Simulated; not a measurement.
# Ga2Mn4V2, LDA: a self-consistent calculation at fixed positions

Program: an electronic-structure code (development build), plane waves with its own PAW datasets. The cell is a crystal's, with a point defect. It was generated, and needn't be a real material.

## Input

Lengths are in Å, energies in eV and positions fractional. Keys for the starting density, mixing and convergence are left out.

```yaml
crystal:
  lattice:
    - [-6.312205, 3.074901, 3.011665]
    - [3.130053, -0.063002, 3.022568]
    - [3.135614, 3.102487, -0.068563]
  atoms:
    - { symbol: Ga, position: [0.125014, 0.419265, 0.356637] }
    - { symbol: Mn, position: [0.607598, 0.82191, 0.959836] }
    - { symbol: Mn, position: [0.410753, 0.130265, 0.092484] }
    - { symbol: Mn, position: [0.881088, 0.566749, 0.692488] }
    - { symbol: V, position: [0.276188, 0.695747, 0.812472] }
    - { symbol: V, position: [0.769067, 0.231131, 0.276064] }
    - { symbol: Ga, position: [0.006912, 0.956438, 0.101382] }
    - { symbol: Mn, position: [0.466153, 0.471895, 0.460546] }
kpoints:
  mp_grid: { grid: [3, 5, 5], shift: [0.5, 0.5, 0.0] }
magnetization:
  spin_polarized: false
scf:
  occupations: { method: fermi_dirac }
hamiltonian:
  pseudopotentials: { kind: paw }
  xc: lda
basis:
  ecutwfc: 420
```

## Result

- Free energy: -28496.0687 eV per cell, -3562.0086 eV per atom (its zero depends on the PAW datasets)
- Energy extrapolated to zero smearing: -28495.8783 eV per cell
- Valence electrons: 112
- k-points at the start of the run: 38
- Spin: not polarised

Electrons near each atom are the smooth valence density's integral over a sphere (radii in Å: Ga 1.40, Mn 1.40, V 1.40). The spheres may overlap, only waves up to 11 Å⁻¹ are summed, and the values aren't ionic charges.

| Atom | Electrons |
|---|---|
| Ga 1 | 12.42 |
| Mn 2 | 14.59 |
| Mn 3 | 14.62 |
| Mn 4 | 14.44 |
| V 5 | 12.32 |
| V 6 | 12.15 |
| Ga 7 | 12.22 |
| Mn 8 | 14.62 |

Long-wave Fourier components of the smooth valence density, as the integral over the cell of the density times exp(-iG·r), in electrons:

| h k l | d, Å | Re | Im |
|---|---|---|---|
| 1 0 0 | 7.101 | -6.13 | -1.10 |
| 0 0 1 | 3.780 | 9.71 | -10.0 |
| 1 -1 -1 | 3.748 | -6.08 | 5.12 |
| 0 1 0 | 3.708 | -10.3 | 2.02 |
| 1 0 -1 | 3.623 | -5.04 | 0.57 |
| 1 -1 0 | 3.613 | -3.29 | 3.01 |
| 2 0 0 | 3.550 | 10.8 | 9.82 |
| 0 1 1 | 3.515 | 6.23 | 0.38 |
| 2 -1 -1 | 3.144 | -2.02 | -0.95 |
| 1 0 1 | 3.110 | -6.96 | 0.30 |
| 1 1 0 | 3.035 | -3.06 | 4.85 |
| 2 -1 0 | 2.885 | -3.09 | -5.59 |
| 2 0 -1 | 2.862 | 11.0 | 4.03 |
| 1 1 1 | 2.770 | -0.25 | -10.9 |

This state isn't known to be the ground state. Spin polarisation was switched off, and a magnetic state may lie much lower.
